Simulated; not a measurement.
# Hg2N4In4Sn, revPBE: a self-consistent calculation at fixed positions

Program: an electronic-structure code (development build), plane waves with its own PAW datasets. The cell is a crystal's, with a point defect. It was generated, and needn't be a real material.

## Input

Lengths are in Å, energies in eV and positions fractional. Keys for the starting density, mixing and convergence are left out.

```yaml
crystal:
  lattice:
    - [4.244112, 4.260596, -0.008532]
    - [4.191341, -4.199293, -4.265515]
    - [-4.192503, 4.217519, -4.284902]
  atoms:
    - { symbol: Hg, position: [0.00355, 0.995047, 0.003166] }
    - { symbol: Hg, position: [0.998685, 0.497528, 0.494794] }
    - { symbol: "N", position: [0.253221, 0.875476, 0.12903] }
    - { symbol: "N", position: [0.243763, 0.375113, 0.627468] }
    - { symbol: "N", position: [0.753328, 0.624291, 0.378864] }
    - { symbol: "N", position: [0.75514, 0.123609, 0.875564] }
    - { symbol: In, position: [0.255192, 0.371059, 0.122433] }
    - { symbol: In, position: [0.251496, 0.880083, 0.620349] }
    - { symbol: In, position: [0.745053, 0.124395, 0.374894] }
    - { symbol: In, position: [0.743956, 0.622704, 0.877989] }
    - { symbol: Sn, position: [0.751873, 0.867601, 0.650529] }
kpoints:
  mp_grid: { grid: [3, 3, 3], shift: [0.0, 0.5, 0.0] }
magnetization:
  spin_polarized: false
scf:
  occupations: { method: gaussian, width: 0.1803 }
  lower_state_search: "off"
hamiltonian:
  pseudopotentials: { kind: paw }
  xc: revpbe
basis:
  ecutwfc: 420
```

## Result

- Free energy: -57617.9317 eV per cell, -5237.9938 eV per atom (its zero depends on the PAW datasets)
- Energy extrapolated to zero smearing: -57617.8485 eV per cell
- Valence electrons: 126
- k-points at the start of the run: 14
- Spin: not polarised

Electrons near each atom are the smooth valence density's integral over a sphere (radii in Å: Hg 1.40, N 1.02, In 1.40, Sn 1.40). The spheres may overlap, only waves up to 11 Å⁻¹ are summed, and the values aren't ionic charges.

| Atom | Electrons |
|---|---|
| Hg 1 | 18.83 |
| Hg 2 | 18.85 |
| N 3 | 4.36 |
| N 4 | 4.35 |
| N 5 | 4.53 |
| N 6 | 4.57 |
| In 7 | 11.20 |
| In 8 | 11.29 |
| In 9 | 11.24 |
| In 10 | 11.28 |
| Sn 11 | 12.44 |

Long-wave Fourier components of the smooth valence density, as its integral over the cell times exp(-iG·r), in electrons:

| h k l | d, Å | Re | Im |
|---|---|---|---|
| 0 0 1 | 6.950 | -7.25 | 8.83 |
| 0 1 0 | 6.929 | 8.67 | 8.85 |
| 1 0 0 | 6.014 | 34.2 | 11.5 |
| 0 1 -1 | 5.940 | 36.3 | -10.8 |
| 1 0 1 | 4.558 | -9.11 | -6.90 |
| 1 1 0 | 4.542 | -8.01 | 6.42 |
| 1 -1 0 | 4.542 | 8.30 | 5.95 |
| 1 0 -1 | 4.537 | 8.21 | -6.07 |
| 0 1 1 | 4.275 | -0.39 | 1.47 |
| 1 -1 1 | 4.234 | 41.9 | 2.35 |
| 1 1 -1 | 4.218 | 19.8 | 2.38 |
| 0 1 -2 | 3.598 | -8.45 | 6.23 |
| 0 2 -1 | 3.589 | 7.39 | -4.44 |
| 1 1 1 | 3.489 | 27.3 | -8.25 |

This state isn't known to be the ground state.
